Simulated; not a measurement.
# Bi2Ba2Br6, a composed functional: a self-consistent calculation at fixed positions

Program: an electronic-structure code (development build), plane waves with its own PAW datasets. The cell is a known structure type with other elements put in, at an estimated volume. It was generated, and needn't be a real material.

## Input

Lengths are in Å, energies in eV and positions fractional. Keys for the starting density, mixing and convergence are left out.

```yaml
crystal:
  lattice:
    - [0.0, 7.350667, 0.0]
    - [3.68787, -3.675334, 5.1906]
    - [3.717584, 3.675334, -5.1906]
  atoms:
    - { symbol: Bi, position: [0.0, 0.0, 0.0] }
    - { symbol: Bi, position: [0.5, 0.5, 0.5] }
    - { symbol: Ba, position: [0.2487, 0.7516, 0.2542] }
    - { symbol: Ba, position: [0.7513, 0.2484, 0.7458] }
    - { symbol: Br, position: [0.2247, 0.2284, 0.2938] }
    - { symbol: Br, position: [0.2901, 0.7716, 0.7062] }
    - { symbol: Br, position: [0.7753, 0.7716, 0.7062] }
    - { symbol: Br, position: [0.7099, 0.2284, 0.2938] }
    - { symbol: Br, position: [0.2604, 0.321, 0.8002] }
    - { symbol: Br, position: [0.7396, 0.679, 0.1998] }
kpoints:
  mp_grid: { grid: [3, 3, 3], shift: [0.0, 0.5, 0.0] }
magnetization:
  spin_polarized: false
scf:
  occupations: { method: gaussian, width: 0.0134 }
  lower_state_search: "off"
hamiltonian:
  pseudopotentials: { kind: paw }
  xc: { exchange: pbe, correlation: vwn5 }
basis:
  ecutwfc: 420
```

## Result

- Free energy: -53960.1380 eV per cell, -5396.0138 eV per atom (its zero depends on the PAW datasets)
- Energy extrapolated to zero smearing: -53960.1374 eV per cell
- Valence electrons: 92
- k-points at the start of the run: 10
- Spin: not polarised

Electrons near each atom are the smooth valence density's integral over a sphere (radii in Å: Bi 1.40, Ba 1.40, Br 1.40). The spheres may overlap, only waves up to 11 Å⁻¹ are summed, and the values aren't ionic charges.

| Atom | Electrons |
|---|---|
| Bi 1 | 13.14 |
| Bi 2 | 13.41 |
| Ba 3 | 7.35 |
| Ba 4 | 7.35 |
| Br 5 | 6.34 |
| Br 6 | 6.34 |
| Br 7 | 6.34 |
| Br 8 | 6.34 |
| Br 9 | 6.34 |
| Br 10 | 6.34 |

Long-wave Fourier components of the smooth valence density, as its integral over the cell times exp(-iG·r), in electrons:

| h k l | d, Å | Re | Im |
|---|---|---|---|
| 0 0 1 | 6.037 | -2.95 | 0.00 |
| 0 1 0 | 6.021 | -1.57 | 0.00 |
| 1 -1 1 | 5.999 | -1.55 | 0.00 |
| 1 0 0 | 5.999 | -1.55 | 0.00 |
| 1 0 1 | 5.217 | 20.5 | 0.00 |
| 1 -1 0 | 5.217 | 20.5 | 0.00 |
| 0 1 -1 | 5.191 | 19.4 | 0.00 |
| 0 1 1 | 3.703 | 18.6 | 0.00 |
| 1 -1 2 | 3.683 | 21.2 | 0.00 |
| 1 0 -1 | 3.683 | 21.2 | 0.00 |
| 1 -2 1 | 3.676 | 21.4 | 0.00 |
| 1 1 0 | 3.676 | 21.4 | 0.00 |
| 2 -1 1 | 3.675 | 20.7 | 0.00 |
| 1 0 2 | 3.153 | 5.08 | 0.00 |

This state isn't known to be the ground state.
